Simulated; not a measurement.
# Ge3Zn3Li3, r2SCAN: a self-consistent calculation at fixed positions

Program: an electronic-structure code (development build), plane waves with its own PAW datasets. The cell is a slab in vacuum. It was generated, and needn't be a real material.

## Input

Lengths are in Å, energies in eV and positions fractional. Keys for the starting density, mixing and convergence are left out.

```yaml
crystal:
  lattice:
    - [4.257815, 0.0, 0.0]
    - [2.182573, 10.094334, 0.0]
    - [0.0, 0.0, 10.812168]
  atoms:
    - { symbol: Ge, position: [0.384642, 0.131428, 0.297995] }
    - { symbol: Zn, position: [0.266748, 0.391329, 0.201686] }
    - { symbol: Zn, position: [0.093609, 0.734727, 0.061961] }
    - { symbol: Li, position: [0.655472, 0.612951, 0.240993] }
    - { symbol: Zn, position: [0.90838, 0.077568, 0.186648] }
    - { symbol: Li, position: [0.35722, 0.168933, 0.028232] }
    - { symbol: Li, position: [0.518374, 0.889375, 0.127883] }
    - { symbol: Ge, position: [0.748692, 0.392101, 0.061298] }
    - { symbol: Ge, position: [0.064686, 0.776017, 0.300987] }
kpoints:
  mp_grid: { grid: [4, 2, 1], shift: [0.0, 0.0, 0.0] }
magnetization:
  spin_polarized: false
scf:
  occupations: { method: fermi_dirac }
  lower_state_search: "off"
hamiltonian:
  pseudopotentials: { kind: paw }
  xc: r2scan
basis:
  ecutwfc: 500
```

## Result

- Free energy: -23496.3130 eV per cell, -2610.7014 eV per atom (its zero depends on the PAW datasets)
- Energy extrapolated to zero smearing: -23496.2158 eV per cell
- Valence electrons: 87
- k-points at the start of the run: 6
- Spin: not polarised

Electrons near each atom are the smooth valence density's integral over a sphere (radii in Å: Ge 1.40, Zn 1.40, Li 1.40). The spheres may overlap, only waves up to 11 Å⁻¹ are summed, and the values aren't ionic charges.

| Atom | Electrons |
|---|---|
| Ge 1 | 12.67 |
| Zn 2 | 11.04 |
| Zn 3 | 10.94 |
| Li 4 | 2.50 |
| Zn 5 | 11.16 |
| Li 6 | 2.39 |
| Li 7 | 2.53 |
| Ge 8 | 12.60 |
| Ge 9 | 12.55 |

Long-wave Fourier components of the smooth valence density, as the integral over the cell of the density times exp(-iG·r), in electrons:

| h k l | d, Å | Re | Im |
|---|---|---|---|
| 0 0 1 | 10.812 | 27.7 | -62.4 |
| 0 1 0 | 10.094 | 2.30 | -5.08 |
| 0 1 1 | 7.378 | -14.9 | -10.4 |
| 0 1 -1 | 7.378 | -5.16 | 3.27 |
| 0 0 2 | 5.406 | -20.1 | -19.0 |
| 0 2 0 | 5.047 | -12.5 | 1.36 |
| 0 1 2 | 4.766 | -18.9 | 13.7 |
| 0 1 -2 | 4.766 | -6.35 | -3.99 |
| 0 2 1 | 4.573 | -4.43 | 17.0 |
| 0 2 -1 | 4.573 | 2.17 | 3.71 |
| 1 1 0 | 4.171 | 6.98 | 16.5 |
| 1 0 0 | 4.162 | 12.5 | -9.95 |
| 1 1 1 | 3.891 | 26.3 | -2.58 |
| 1 1 -1 | 3.891 | -4.38 | 0.19 |

This state isn't known to be the ground state.
